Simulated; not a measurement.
# CaTiO3, a composed functional: a self-consistent calculation at fixed positions

Program: an electronic-structure code (development build), plane waves with its own PAW datasets. The cell is strained, with displaced atoms. It was generated, and needn't be a real material.

## Input

Lengths are in Å, energies in eV and positions fractional. Keys for the starting density, mixing and convergence are left out.

```yaml
crystal:
  lattice:
    - [3.925365, 0.002814, -1.9e-05]
    - [0.002814, 3.917559, -0.033276]
    - [-1.9e-05, -0.033276, 3.916309]
  atoms:
    - { symbol: Ca, position: [0.978324, 0.017984, 0.025959], spin: 0.0 }
    - { symbol: Ti, position: [0.49513, 0.510269, 0.491094], spin: 1.0 }
    - { symbol: O, position: [0.99954, 0.520096, 0.506569], spin: 0.0 }
    - { symbol: O, position: [0.480649, 0.012436, 0.512932], spin: 0.0 }
    - { symbol: O, position: [0.509147, 0.495245, 0.001858], spin: 0.0 }
kpoints:
  mp_grid: { grid: [3, 3, 3], shift: [0, 0, 0] }
magnetization:
  spin_polarized: true
scf:
  occupations: { method: fermi_dirac }
hamiltonian:
  pseudopotentials: { kind: paw }
  xc: { preset: r2scan0, exx: 0.095 }
basis:
  ecutwfc: 500
```

## Result

The hybrid ran on the mesh above. Its free energy and density were then corrected to a 5×5×5 mesh, by adding the change that an r2SCAN run showed between the two meshes.

- Free energy: -6039.6875 eV per cell, -1207.9375 eV per atom (its zero depends on the PAW datasets)
- Valence electrons: 40
- k-points at the start of the run: 14
- Spin: collinear, with every site's spin moment under 0.01 μB

Electrons near each atom are the smooth valence density's integral over a sphere (radii in Å: Ca 1.40, Ti 1.40, O 0.95). The spheres may overlap, only waves up to 11 Å⁻¹ are summed, and the values aren't ionic charges.

| Atom | Electrons |
|---|---|
| Ca 1 | 8.28 |
| Ti 2 | 11.90 |
| O 3 | 5.76 |
| O 4 | 5.76 |
| O 5 | 5.77 |

Long-wave Fourier components of the smooth valence density, as the integral over the cell of the density times exp(-iG·r), in electrons:

| h k l | d, Å | Re | Im |
|---|---|---|---|
| 1 0 0 | 3.925 | -6.95 | 0.34 |
| 0 1 0 | 3.917 | -6.93 | -0.13 |
| 0 0 1 | 3.916 | -6.99 | -1.01 |
| 0 1 -1 | 2.793 | 7.51 | -1.12 |
| 1 1 0 | 2.775 | 7.56 | 0.12 |
| 1 0 1 | 2.772 | 7.50 | 1.09 |
| 1 0 -1 | 2.772 | 7.20 | 2.25 |
| 1 -1 0 | 2.771 | 7.43 | 0.12 |
| 0 1 1 | 2.746 | 7.26 | -1.57 |
| 1 1 -1 | 2.277 | 9.44 | 1.38 |
| 1 -1 1 | 2.275 | 9.50 | -0.09 |
| 1 1 1 | 2.251 | 9.29 | -1.57 |
| 1 -1 -1 | 2.249 | 8.83 | 2.79 |
| 2 0 0 | 1.963 | 16.7 | 1.60 |

This state isn't known to be the ground state. A hybrid can settle in a wrong state on a partly filled d or f shell, so these values are doubtful.
